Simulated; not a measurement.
# Sn8Nb4, PBE: a self-consistent calculation at fixed positions

Program: an electronic-structure code (development build), plane waves with its own PAW datasets. The cell is strained, with displaced atoms. It was generated, and needn't be a real material.

## Input

Lengths are in Å, energies in eV and positions fractional. Keys for the starting density, mixing and convergence are left out.

```yaml
crystal:
  lattice:
    - [0.006454, 5.744642, -0.009418]
    - [-0.146164, -2.888269, 9.60862]
    - [5.076127, 2.877955, -0.078393]
  atoms:
    - { symbol: Sn, position: [0.451042, 0.886233, 0.962268] }
    - { symbol: Sn, position: [0.596135, 0.168867, 0.976051] }
    - { symbol: Sn, position: [0.764495, 0.649645, 0.529427] }
    - { symbol: Sn, position: [0.674754, 0.33882, 0.496784] }
    - { symbol: Sn, position: [0.833332, 0.996056, 0.374277] }
    - { symbol: Sn, position: [0.17665, 0.96915, 0.647863] }
    - { symbol: Sn, position: [0.389166, 0.517955, 0.214556] }
    - { symbol: Sn, position: [0.112732, 0.493285, 0.910221] }
    - { symbol: Nb, position: [0.131068, 0.251919, 0.998769] }
    - { symbol: Nb, position: [0.884176, 0.732458, 0.956001] }
    - { symbol: Nb, position: [0.143734, 0.24006, 0.472099] }
    - { symbol: Nb, position: [0.370071, 0.756129, 0.480225] }
kpoints:
  mp_grid: { grid: [4, 2, 4], shift: [0.5, 0.0, 0.0] }
magnetization:
  spin_polarized: false
scf:
  occupations: { method: fermi_dirac }
  lower_state_search: "off"
hamiltonian:
  pseudopotentials: { kind: paw }
  xc: pbe
basis:
  ecutwfc: 420
```

## Result

- Free energy: -66401.4045 eV per cell, -5533.4504 eV per atom (its zero depends on the PAW datasets)
- Energy extrapolated to zero smearing: -66401.2695 eV per cell
- Valence electrons: 164
- k-points at the start of the run: 16
- Spin: not polarised

Electrons near each atom are the smooth valence density's integral over a sphere (radii in Å: Sn 1.40, Nb 1.40). The spheres may overlap, only waves up to 11 Å⁻¹ are summed, and the values aren't ionic charges.

| Atom | Electrons |
|---|---|
| Sn 1 | 12.26 |
| Sn 2 | 12.36 |
| Sn 3 | 12.28 |
| Sn 4 | 12.25 |
| Sn 5 | 12.29 |
| Sn 6 | 12.41 |
| Sn 7 | 12.40 |
| Sn 8 | 12.33 |
| Nb 9 | 11.35 |
| Nb 10 | 11.30 |
| Nb 11 | 11.30 |
| Nb 12 | 11.50 |

Long-wave Fourier components of the smooth valence density, as its integral over the cell times exp(-iG·r), in electrons:

| h k l | d, Å | Re | Im |
|---|---|---|---|
| 0 1 0 | 9.601 | 1.21 | 0.34 |
| 0 0 1 | 5.071 | -3.03 | 2.06 |
| 1 -1 1 | 4.862 | 2.90 | -3.65 |
| 1 0 0 | 4.847 | 0.19 | -6.56 |
| 1 0 1 | 4.821 | 3.39 | -1.09 |
| 1 -1 0 | 4.819 | 4.31 | 7.90 |
| 0 2 0 | 4.800 | -8.75 | 1.70 |
| 0 1 -1 | 4.540 | 2.70 | -10.6 |
| 0 1 1 | 4.431 | -7.41 | 2.70 |
| 1 -2 1 | 3.975 | -6.30 | -17.7 |
| 1 1 0 | 3.960 | -4.94 | -4.21 |
| 1 -2 0 | 3.915 | -10.2 | -3.14 |
| 1 1 1 | 3.909 | -17.0 | 8.97 |
| 0 2 -1 | 3.538 | 5.44 | 2.40 |

This state isn't known to be the ground state.
